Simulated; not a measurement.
# Cl4Au4, PBEsol with spin-orbit coupling: a self-consistent calculation at fixed positions

Program: an electronic-structure code (development build), plane waves with its own PAW datasets. The cell is a known structure type with other elements put in, at an estimated volume. It was generated, and needn't be a real material.

## Input

Lengths are in Å, energies in eV and positions fractional. Keys for the starting density, mixing and convergence are left out.

```yaml
crystal:
  lattice:
    - [4.204146, 0.0, 0.0]
    - [0.0, 4.204146, 0.0]
    - [0.0, 0.0, 11.886302]
  atoms:
    - { symbol: Cl, position: [0.25, 0.25, 0.157] }
    - { symbol: Cl, position: [0.25, 0.25, 0.657] }
    - { symbol: Cl, position: [0.75, 0.75, 0.343] }
    - { symbol: Cl, position: [0.75, 0.75, 0.843] }
    - { symbol: Au, position: [0.0, 0.0, 0.0] }
    - { symbol: Au, position: [0.5, 0.0, 0.5] }
    - { symbol: Au, position: [0.5, 0.5, 0.0] }
    - { symbol: Au, position: [0.0, 0.5, 0.5] }
kpoints:
  mp_grid: { grid: [4, 4, 2], shift: [0.0, 0.0, 0.5] }
magnetization:
  noncollinear: true
  spin_orbit: true
scf:
  occupations: { method: gaussian, width: 0.0553 }
hamiltonian:
  pseudopotentials: { kind: paw_fr }
  xc: pbesol
basis:
  ecutwfc: 420
```

## Result

- Free energy: -56419.4712 eV per cell, -7052.4339 eV per atom (its zero depends on the PAW datasets)
- Energy extrapolated to zero smearing: -56419.4712 eV per cell
- Valence electrons: 104
- k-points at the start of the run: 6
- Spin: spinor wavefunctions, with every site's spin moment under 0.01 μB

Electrons near each atom are the smooth valence density's integral over a sphere (radii in Å: Cl 1.28, Au 1.40). The spheres may overlap, only waves up to 11 Å⁻¹ are summed, and the values aren't ionic charges.

| Atom | Electrons |
|---|---|
| Cl 1 | 6.19 |
| Cl 2 | 6.19 |
| Cl 3 | 6.19 |
| Cl 4 | 6.19 |
| Au 5 | 17.79 |
| Au 6 | 17.79 |
| Au 7 | 17.79 |
| Au 8 | 17.79 |

Long-wave Fourier components of the smooth valence density, as its integral over the cell times exp(-iG·r), in electrons:

| h k l | d, Å | Re | Im |
|---|---|---|---|
| 0 0 2 | 5.943 | 57.2 | 0.00 |
| 0 1 2 | 3.432 | -14.8 | 0.00 |
| 0 1 -2 | 3.432 | 14.8 | 0.00 |
| 1 0 2 | 3.432 | -14.8 | 0.00 |
| 1 0 -2 | 3.432 | 14.8 | 0.00 |
| 1 1 0 | 2.973 | -13.3 | 0.00 |
| 1 -1 0 | 2.973 | 13.3 | 0.00 |
| 0 0 4 | 2.972 | 36.9 | 0.00 |
| 1 1 1 | 2.884 | 44.9 | 0.00 |
| 1 1 -1 | 2.884 | 44.9 | 0.00 |
| 1 -1 1 | 2.884 | 44.9 | 0.00 |
| 1 -1 -1 | 2.884 | 44.9 | 0.00 |
| 1 1 2 | 2.659 | 4.44 | 0.00 |
| 1 1 -2 | 2.659 | 4.44 | 0.00 |

This state isn't known to be the ground state.
